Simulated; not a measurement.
# TaB, Hartree-Fock: a self-consistent calculation at fixed positions

Program: an electronic-structure code (development build), plane waves with its own PAW datasets. The system is an isolated atom, molecule or cluster in a periodic box.

## Input

Lengths are in Å, energies in eV and positions fractional. Keys for the starting density, mixing and convergence are left out.

```yaml
crystal:
  lattice:
    - [13.205978, 0.0, 0.0]
    - [0.0, 13.205978, 0.0]
    - [0.0, 0.0, 13.205978]
  atoms:
    - { symbol: Ta, position: [0.5, 0.5, 0.415979004], spin: 2.0 }
    - { symbol: B, position: [0.5, 0.5, 0.584020996] }
kpoints:
  mp_grid: { grid: [1, 1, 1], shift: [0, 0, 0] }
magnetization:
  spin_polarized: true
scf:
  occupations: { method: cold, width: 0.061 }
hamiltonian:
  pseudopotentials: { kind: paw }
  xc: hf
basis:
  ecutwfc: 420
```

## Result

- Free energy: -9950.6613 eV per cell, -4975.3307 eV per atom (its zero depends on the PAW datasets)
- Energy extrapolated to zero smearing: -9950.6613 eV per cell
- Valence electrons: 16
- k-points at the start of the run: 1
- Spin: collinear
- Total spin moment of the cell: about 6.0 μB

Electrons near each atom are the smooth valence density's integral over a sphere (radii in Å: Ta 1.40, B 1.15). The spheres may overlap, only waves up to 11 Å⁻¹ are summed, and the values aren't ionic charges. The spin moments are the program's own, from other spheres that don't overlap.

| Atom | Electrons | Spin moment, μB |
|---|---|---|
| Ta 1 | 11.01 | 1.55 |
| B 2 | 2.18 | 0.74 |

Long-wave Fourier components of the smooth valence density, as its integral over the cell times exp(-iG·r), in electrons:

| h k l | d, Å | Re | Im |
|---|---|---|---|
| 0 0 1 | 13.206 | -13.4 | -4.48 |
| 0 1 0 | 13.206 | -15.3 | 0.00 |
| 1 0 0 | 13.206 | -15.3 | 0.00 |
| 0 1 1 | 9.338 | 12.8 | 4.32 |
| 0 1 -1 | 9.338 | 12.8 | -4.32 |
| 1 0 1 | 9.338 | 12.8 | 4.32 |
| 1 0 -1 | 9.338 | 12.8 | -4.32 |
| 1 1 0 | 9.338 | 14.6 | 0.00 |
| 1 -1 0 | 9.338 | 14.6 | 0.00 |
| 1 1 1 | 7.625 | -12.3 | -4.17 |
| 1 1 -1 | 7.625 | -12.3 | 4.17 |
| 1 -1 1 | 7.625 | -12.3 | -4.17 |
| 1 -1 -1 | 7.625 | -12.3 | 4.17 |
| 0 0 2 | 6.603 | 7.09 | 7.21 |

A later search on this cell and these settings reached a state 72 meV per atom lower, so the state above isn't the ground state.
